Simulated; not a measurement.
# In4Sr2As4, a composed functional: a self-consistent calculation at fixed positions

Program: an electronic-structure code (development build), plane waves with its own PAW datasets. The cell matches entry 7707646 of the Crystallography Open Database, at 1.009 times its volume per atom.

## Input

Lengths are in Å, energies in eV and positions fractional. Keys for the starting density, mixing and convergence are left out.

```yaml
crystal:
  lattice:
    - [2.117597, 3.667784, 0.0]
    - [-2.117597, 3.667784, 0.0]
    - [0.0, 0.0, 18.165738]
  atoms:
    - { symbol: In, position: [0.33333, 0.33334, 0.1736] }
    - { symbol: In, position: [0.66667, 0.66666, 0.6736] }
    - { symbol: In, position: [0.33333, 0.33334, 0.3264] }
    - { symbol: In, position: [0.66667, 0.66666, 0.8264] }
    - { symbol: Sr, position: [0.0, 0.0, 0.0] }
    - { symbol: Sr, position: [0.0, 0.0, 0.5] }
    - { symbol: As, position: [0.33333, 0.33334, 0.60916] }
    - { symbol: As, position: [0.66667, 0.66666, 0.10916] }
    - { symbol: As, position: [0.33333, 0.33334, 0.89084] }
    - { symbol: As, position: [0.66667, 0.66666, 0.39084] }
kpoints:
  mp_grid: { grid: [3, 3, 1], shift: [0, 0, 0] }
magnetization:
  spin_polarized: false
scf:
  occupations: { method: methfessel_paxton, width: 0.0145 }
hamiltonian:
  pseudopotentials: { kind: paw }
  xc: { exchange: pbesol, correlation: pbesol, exx: { coeff: 0.43 } }
basis:
  ecutwfc: 420
```

## Result

The hybrid ran on the mesh above. Its free energy and density were then corrected to a 5×5×1 mesh, by adding the change that a PBEsol run showed between the two meshes.

- Free energy: -48660.2852 eV per cell, -4866.0285 eV per atom (its zero depends on the PAW datasets)
- Valence electrons: 132
- k-points at the start of the run: 3
- Spin: not polarised

Electrons near each atom are the smooth valence density's integral over a sphere (radii in Å: In 1.40, Sr 1.40, As 1.40). The spheres may overlap, only waves up to 11 Å⁻¹ are summed, and the values aren't ionic charges.

| Atom | Electrons |
|---|---|
| In 1 | 11.44 |
| In 2 | 11.44 |
| In 3 | 11.44 |
| In 4 | 11.44 |
| Sr 5 | 8.01 |
| Sr 6 | 8.01 |
| As 7 | 14.18 |
| As 8 | 14.18 |
| As 9 | 14.18 |
| As 10 | 14.18 |

Long-wave Fourier components of the smooth valence density, as its integral over the cell times exp(-iG·r), in electrons:

| h k l | d, Å | Re | Im |
|---|---|---|---|
| 0 0 2 | 9.083 | 1.40 | 0.00 |
| 0 0 4 | 4.541 | -45.9 | 0.00 |
| 0 1 0 | 3.668 | -29.3 | 0.00 |
| 1 0 0 | 3.668 | -29.3 | 0.00 |
| 1 1 0 | 3.668 | -29.3 | 0.00 |
| 0 1 1 | 3.595 | -1.91 | 0.00 |
| 0 1 -1 | 3.595 | 1.91 | 0.00 |
| 1 0 1 | 3.595 | -1.91 | 0.00 |
| 1 0 -1 | 3.595 | 1.91 | 0.00 |
| 1 1 1 | 3.595 | 1.91 | 0.00 |
| 1 1 -1 | 3.595 | -1.91 | 0.00 |
| 0 1 2 | 3.401 | 15.8 | 0.00 |
| 0 1 -2 | 3.401 | 15.8 | 0.00 |
| 1 0 2 | 3.401 | 15.8 | 0.00 |

This state isn't known to be the ground state.
